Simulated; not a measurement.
# Cs2Lu2Cd2Te6, PBE: a self-consistent calculation at fixed positions

Program: an electronic-structure code (development build), plane waves with its own PAW datasets. The cell is a slab in vacuum. It was generated, and needn't be a real material.

## Input

Lengths are in Å, energies in eV and positions fractional. Keys for the starting density, mixing and convergence are left out.

```yaml
crystal:
  lattice:
    - [4.413552, 0.0, 0.0]
    - [-1.241731, -15.328483, 0.0]
    - [0.0, 0.0, 22.73653729]
  atoms:
    - { symbol: Cs, position: [0.831704, 0.195827, 0.39662721] }
    - { symbol: Cs, position: [0.525568, 0.519554, 0.54921881] }
    - { symbol: Lu, position: [0.34273, 0.180145, 0.6261524] }
    - { symbol: Lu, position: [0.179151, 0.864217, 0.47433266] }
    - { symbol: Cd, position: [0.767958, 0.981561, 0.57905423] }
    - { symbol: Cd, position: [0.584516, 0.725523, 0.37384761] }
    - { symbol: Te, position: [0.408029, 0.419648, 0.3815798] }
    - { symbol: Te, position: [0.651694, 0.913062, 0.38043632] }
    - { symbol: Te, position: [0.864493, 0.290046, 0.57445168] }
    - { symbol: Te, position: [0.652195, 0.808505, 0.56321187] }
    - { symbol: Te, position: [0.255917, 0.064239, 0.51736381] }
    - { symbol: Te, position: [0.020911, 0.648136, 0.4316405] }
kpoints:
  mp_grid: { grid: [4, 2, 1], shift: [0.0, 0.5, 0.0] }
magnetization:
  spin_polarized: false
scf:
  occupations: { method: cold, width: 0.2138 }
  lower_state_search: "off"
hamiltonian:
  pseudopotentials: { kind: paw }
  xc: pbe
efield:
  axis: 3
  dipole_correction: true
  amplitude: -0.095
basis:
  ecutwfc: 420
```

## Result

- Free energy: -99200.5146 eV per cell, -8266.7095 eV per atom (its zero depends on the PAW datasets)
- Energy extrapolated to zero smearing: -99200.5114 eV per cell
- Valence electrons: 204
- k-points at the start of the run: 4
- Spin: not polarised

Electrons near each atom are the smooth valence density's integral over a sphere (radii in Å: Cs 1.40, Lu 1.40, Cd 1.40, Te 1.40). The spheres may overlap, only waves up to 11 Å⁻¹ are summed, and the values aren't ionic charges.

| Atom | Electrons |
|---|---|
| Cs 1 | 6.67 |
| Cs 2 | 6.67 |
| Lu 3 | 22.65 |
| Lu 4 | 22.65 |
| Cd 5 | 18.70 |
| Cd 6 | 18.65 |
| Te 7 | 13.90 |
| Te 8 | 14.11 |
| Te 9 | 14.12 |
| Te 10 | 14.16 |
| Te 11 | 14.16 |
| Te 12 | 14.09 |

Long-wave Fourier components of the smooth valence density, as its integral over the cell times exp(-iG·r), in electrons:

| h k l | d, Å | Re | Im |
|---|---|---|---|
| 0 0 1 | 22.736 | -171 | -6.82 |
| 0 1 0 | 15.329 | 43.8 | 17.5 |
| 0 1 1 | 12.710 | -5.83 | -0.30 |
| 0 1 -1 | 12.710 | -72.9 | -36.5 |
| 0 0 2 | 11.368 | 88.9 | 5.46 |
| 0 1 2 | 9.131 | -20.7 | -7.92 |
| 0 1 -2 | 9.131 | 77.3 | 48.0 |
| 0 2 0 | 7.664 | -19.2 | 15.6 |
| 0 0 3 | 7.579 | -1.16 | 5.69 |
| 0 2 1 | 7.263 | 26.0 | -16.0 |
| 0 2 -1 | 7.263 | -1.37 | -15.0 |
| 0 1 3 | 6.794 | 24.2 | 6.17 |
| 0 1 -3 | 6.794 | -56.2 | -46.2 |
| 0 2 2 | 6.355 | -12.3 | 13.8 |

This state isn't known to be the ground state.
